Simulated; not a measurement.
# Sr2Zr2O6, PBE: a self-consistent calculation at fixed positions

Program: an electronic-structure code (development build), plane waves with its own PAW datasets. The cell is disordered. It was generated, and needn't be a real material.

## Input

Lengths are in Å, energies in eV and positions fractional. Keys for the starting density, mixing and convergence are left out.

```yaml
crystal:
  lattice:
    - [5.096686, 0.851585, 0.135908]
    - [0.279092, 5.670751, -0.923244]
    - [-0.327916, 0.23721, 5.147951]
  atoms:
    - { symbol: Sr, position: [0.223022, 0.331582, 0.929832] }
    - { symbol: Sr, position: [0.737342, 0.217777, 0.568574] }
    - { symbol: Zr, position: [0.937262, 0.666204, 0.411495] }
    - { symbol: Zr, position: [0.387979, 0.860577, 0.217088] }
    - { symbol: O, position: [0.816238, 0.341212, 0.149522] }
    - { symbol: O, position: [0.61547, 0.516947, 0.96326] }
    - { symbol: O, position: [0.210739, 0.885849, 0.671746] }
    - { symbol: O, position: [0.635773, 0.130101, 0.102539] }
    - { symbol: O, position: [0.945671, 0.7249, 0.871652] }
    - { symbol: O, position: [0.940527, 0.987927, 0.136624] }
kpoints:
  mp_grid: { grid: [4, 3, 4], shift: [0.5, 0.0, 0.0] }
magnetization:
  spin_polarized: false
scf:
  occupations: { method: fermi_dirac }
  lower_state_search: "off"
hamiltonian:
  pseudopotentials: { kind: paw }
  xc: pbe
basis:
  ecutwfc: 420
```

## Result

- Free energy: -18850.7402 eV per cell, -1885.0740 eV per atom (its zero depends on the PAW datasets)
- Energy extrapolated to zero smearing: -18850.6243 eV per cell
- Valence electrons: 80
- k-points at the start of the run: 24
- Spin: not polarised

Electrons near each atom are the smooth valence density's integral over a sphere (radii in Å: Sr 1.40, Zr 1.40, O 0.95). The spheres may overlap, only waves up to 11 Å⁻¹ are summed, and the values aren't ionic charges.

| Atom | Electrons |
|---|---|
| Sr 1 | 8.27 |
| Sr 2 | 8.19 |
| Zr 3 | 10.03 |
| Zr 4 | 9.93 |
| O 5 | 5.61 |
| O 6 | 5.55 |
| O 7 | 5.47 |
| O 8 | 5.64 |
| O 9 | 5.47 |
| O 10 | 5.55 |

Long-wave Fourier components of the smooth valence density, as its integral over the cell times exp(-iG·r), in electrons:

| h k l | d, Å | Re | Im |
|---|---|---|---|
| 0 1 0 | 5.592 | 3.18 | 2.93 |
| 0 0 1 | 5.128 | 11.7 | -9.07 |
| 1 0 0 | 5.058 | 8.18 | 8.70 |
| 1 1 0 | 4.202 | 6.85 | 1.66 |
| 0 1 -1 | 4.015 | -4.48 | -1.14 |
| 1 0 -1 | 3.610 | -11.1 | -2.75 |
| 1 0 1 | 3.593 | 1.54 | 2.32 |
| 0 1 1 | 3.581 | -1.18 | -11.4 |
| 1 -1 0 | 3.420 | -10.9 | -12.3 |
| 1 1 -1 | 3.404 | 3.91 | -0.67 |
| 1 1 1 | 3.116 | -4.03 | -1.05 |
| 1 -1 1 | 2.937 | 12.7 | 12.1 |
| 0 2 0 | 2.796 | -6.97 | 4.85 |
| 1 -1 -1 | 2.761 | 3.68 | -4.05 |

This state isn't known to be the ground state.
